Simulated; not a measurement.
# ReF3V, PBE: a self-consistent calculation at fixed positions

Program: an electronic-structure code (development build), plane waves with its own PAW datasets. The cell is a known structure type with other elements put in, then strained and with its atoms displaced. It was generated, and needn't be a real material.

## Input

Lengths are in Å, energies in eV and positions fractional. Keys for the starting density, mixing and convergence are left out.

```yaml
crystal:
  lattice:
    - [3.694304, -0.045832, 0.023136]
    - [-0.045832, 3.696237, -0.005822]
    - [0.023136, -0.005822, 3.653953]
  atoms:
    - { symbol: Re, position: [0.971951, 0.010544, 0.957539] }
    - { symbol: F, position: [0.517801, 0.452981, 0.981146] }
    - { symbol: F, position: [0.001044, 0.517602, 0.521736] }
    - { symbol: F, position: [0.453689, 0.984227, 0.544618] }
    - { symbol: V, position: [0.479183, 0.503596, 0.460504] }
kpoints:
  mp_grid: { grid: [5, 5, 5], shift: [0.5, 0.0, 0.5] }
magnetization:
  spin_polarized: false
scf:
  occupations: { method: fermi_dirac }
  lower_state_search: "off"
hamiltonian:
  pseudopotentials: { kind: paw }
  xc: pbe
basis:
  ecutwfc: 420
```

## Result

- Free energy: -16196.0162 eV per cell, -3239.2032 eV per atom (its zero depends on the PAW datasets)
- Energy extrapolated to zero smearing: -16195.9120 eV per cell
- Valence electrons: 49
- k-points at the start of the run: 63
- Spin: not polarised

Electrons near each atom are the smooth valence density's integral over a sphere (radii in Å: Re 1.40, F 0.96, V 1.40). The spheres may overlap, only waves up to 11 Å⁻¹ are summed, and the values aren't ionic charges.

| Atom | Electrons |
|---|---|
| Re 1 | 13.35 |
| F 2 | 6.87 |
| F 3 | 6.85 |
| F 4 | 6.85 |
| V 5 | 14.24 |

Long-wave Fourier components of the smooth valence density, as its integral over the cell times exp(-iG·r), in electrons:

| h k l | d, Å | Re | Im |
|---|---|---|---|
| 0 1 0 | 3.695 | -5.10 | -0.89 |
| 1 0 0 | 3.693 | -5.12 | -0.56 |
| 0 0 1 | 3.654 | -5.19 | 3.25 |
| 1 -1 0 | 2.645 | 9.17 | -0.51 |
| 1 0 1 | 2.614 | 8.39 | 6.49 |
| 0 1 -1 | 2.602 | 9.25 | -6.81 |
| 0 1 1 | 2.594 | 9.52 | 0.76 |
| 1 0 -1 | 2.581 | 8.76 | 1.63 |
| 1 1 0 | 2.580 | 9.65 | 1.16 |
| 1 -1 1 | 2.154 | 11.5 | -1.61 |
| 1 -1 -1 | 2.131 | 10.6 | 1.25 |
| 1 1 1 | 2.115 | 11.2 | 0.40 |
| 1 1 -1 | 2.101 | 10.6 | 2.96 |
| 0 2 0 | 1.848 | 19.3 | 1.19 |

This state isn't known to be the ground state.
